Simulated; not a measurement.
# Bi4, PBE: a self-consistent calculation at fixed positions

Program: an electronic-structure code (development build), plane waves with its own PAW datasets. The cell is a known structure type with other elements put in, then strained and with its atoms displaced. It was generated, and needn't be a real material.

## Input

Lengths are in Å, energies in eV and positions fractional. Keys for the starting density, mixing and convergence are left out.

```yaml
crystal:
  lattice:
    - [1.817771, 3.149955, 0.00485]
    - [-1.841121, 3.163436, 0.007059]
    - [-0.007154, 0.022266, 11.807421]
  atoms:
    - { symbol: Bi, position: [0.969213, 0.002173, 0.994947] }
    - { symbol: Bi, position: [0.961226, 0.974855, 0.488548] }
    - { symbol: Bi, position: [0.384374, 0.269272, 0.735179] }
    - { symbol: Bi, position: [0.540692, 0.724678, 0.219713] }
kpoints:
  mp_grid: { grid: [6, 6, 2], shift: [0.5, 0.5, 0.5] }
magnetization:
  spin_polarized: false
scf:
  occupations: { method: fermi_dirac, width: 0.0112 }
  lower_state_search: "off"
hamiltonian:
  pseudopotentials: { kind: paw }
  xc: pbe
basis:
  ecutwfc: 420
```

## Result

- Free energy: -49585.3448 eV per cell, -12396.3362 eV per atom (its zero depends on the PAW datasets)
- Energy extrapolated to zero smearing: -49585.3434 eV per cell
- Valence electrons: 60
- k-points at the start of the run: 36
- Spin: not polarised

Electrons near each atom are the smooth valence density's integral over a sphere (radii in Å: Bi 1.40). The spheres may overlap, only waves up to 11 Å⁻¹ are summed, and the values aren't ionic charges.

| Atom | Electrons |
|---|---|
| Bi 1 | 12.71 |
| Bi 2 | 12.67 |
| Bi 3 | 12.67 |
| Bi 4 | 12.70 |

Long-wave Fourier components of the smooth valence density, as its integral over the cell times exp(-iG·r), in electrons:

| h k l | d, Å | Re | Im |
|---|---|---|---|
| 0 0 1 | 11.807 | 1.40 | -0.38 |
| 0 0 2 | 5.904 | 0.95 | -4.33 |
| 0 0 3 | 3.936 | -2.45 | -2.39 |
| 0 1 0 | 3.176 | 14.2 | 1.15 |
| 1 1 0 | 3.157 | 10.3 | 3.28 |
| 1 0 0 | 3.155 | 1.96 | 0.19 |
| 0 1 1 | 3.069 | 15.8 | 0.84 |
| 0 1 -1 | 3.065 | -15.8 | 0.91 |
| 1 1 1 | 3.052 | -13.3 | -7.85 |
| 1 0 1 | 3.049 | 6.54 | 1.82 |
| 1 0 -1 | 3.048 | -8.12 | -0.86 |
| 1 1 -1 | 3.047 | 14.9 | 0.24 |
| 0 0 4 | 2.952 | 27.7 | 11.3 |
| 0 1 2 | 2.800 | 17.4 | 3.51 |

This state isn't known to be the ground state.
